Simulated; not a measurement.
# F6Ti2, r2SCAN +U: a self-consistent calculation at fixed positions

Program: an electronic-structure code (development build), plane waves with its own PAW datasets. The cell matches entry 1540115 of the Crystallography Open Database, at 0.972 times its volume per atom.

## Input

Lengths are in Å, energies in eV and positions fractional. Keys for the starting density, mixing and convergence are left out.

```yaml
crystal:
  lattice:
    - [2.69084103, 1.55355487, 4.50375419]
    - [-2.69084103, 1.55355487, 4.50375419]
    - [0.0, -3.10711965, 4.50375419]
  atoms:
    - { symbol: F, position: [0.8103, 0.6897, 0.25] }
    - { symbol: F, position: [0.25, 0.8103, 0.6897] }
    - { symbol: F, position: [0.6897, 0.25, 0.8103] }
    - { symbol: F, position: [0.1897, 0.3103, 0.75] }
    - { symbol: F, position: [0.75, 0.1897, 0.3103] }
    - { symbol: F, position: [0.3103, 0.75, 0.1897] }
    - { symbol: Ti, position: [0.0, 0.0, 0.0], spin: 1.0 }
    - { symbol: Ti, position: [0.5, 0.5, 0.5], spin: 1.0 }
kpoints:
  mp_grid: { grid: [4, 4, 4], shift: [0.5, 0.5, 0.5] }
magnetization:
  spin_polarized: true
scf:
  occupations: { method: fermi_dirac }
hamiltonian:
  pseudopotentials: { kind: paw }
  xc: r2scan
  hubbard:
    projectors: all-electron-ortho-atomic
    sites: [{ species: Ti, l: d, u_eff: 1.72 }]
basis:
  ecutwfc: 500
```

## Result

- Free energy: -9877.1893 eV per cell, -1234.6487 eV per atom (its zero depends on the PAW datasets)
- Energy extrapolated to zero smearing: -9877.1891 eV per cell
- Valence electrons: 66
- k-points at the start of the run: 32 (the crystal's symmetry wasn't imposed)
- Spin: collinear
- Total spin moment of the cell: about 2.0 μB

Electrons near each atom are the smooth valence density's integral over a sphere (radii in Å: F 0.96, Ti 1.40). The spheres may overlap, only waves up to 11 Å⁻¹ are summed, and the values aren't ionic charges. The spin moments are the program's own, from other spheres that don't overlap.

| Atom | Electrons | Spin moment, μB |
|---|---|---|
| F 1 | 6.81 | 0.01 |
| F 2 | 6.81 | 0.00 |
| F 3 | 6.81 | 0.00 |
| F 4 | 6.81 | 0.01 |
| F 5 | 6.81 | 0.00 |
| F 6 | 6.81 | 0.00 |
| Ti 7 | 11.65 | 0.72 |
| Ti 8 | 11.65 | 0.72 |

Long-wave Fourier components of the smooth valence density, as its integral over the cell times exp(-iG·r), in electrons:

| h k l | d, Å | Re | Im |
|---|---|---|---|
| 1 0 0 | 4.406 | -0.03 | 0.00 |
| 0 1 0 | 4.406 | 0.03 | 0.00 |
| 1 0 1 | 3.836 | 27.1 | 0.00 |
| 0 1 1 | 3.836 | 27.1 | 0.00 |
| 1 1 0 | 3.836 | 27.0 | 0.00 |
| 1 1 2 | 2.735 | 4.37 | 0.00 |
| 2 1 1 | 2.735 | 4.41 | 0.00 |
| 1 2 1 | 2.735 | 4.41 | 0.00 |
| 0 1 -1 | 2.691 | 1.32 | 0.00 |
| 1 0 -1 | 2.691 | 1.32 | 0.00 |
| 1 -1 0 | 2.691 | 1.42 | 0.00 |
| 2 1 2 | 2.338 | -0.18 | 0.00 |
| 1 2 2 | 2.338 | 0.18 | 0.00 |
| 1 0 2 | 2.310 | -13.2 | 0.00 |

This state isn't known to be the ground state.
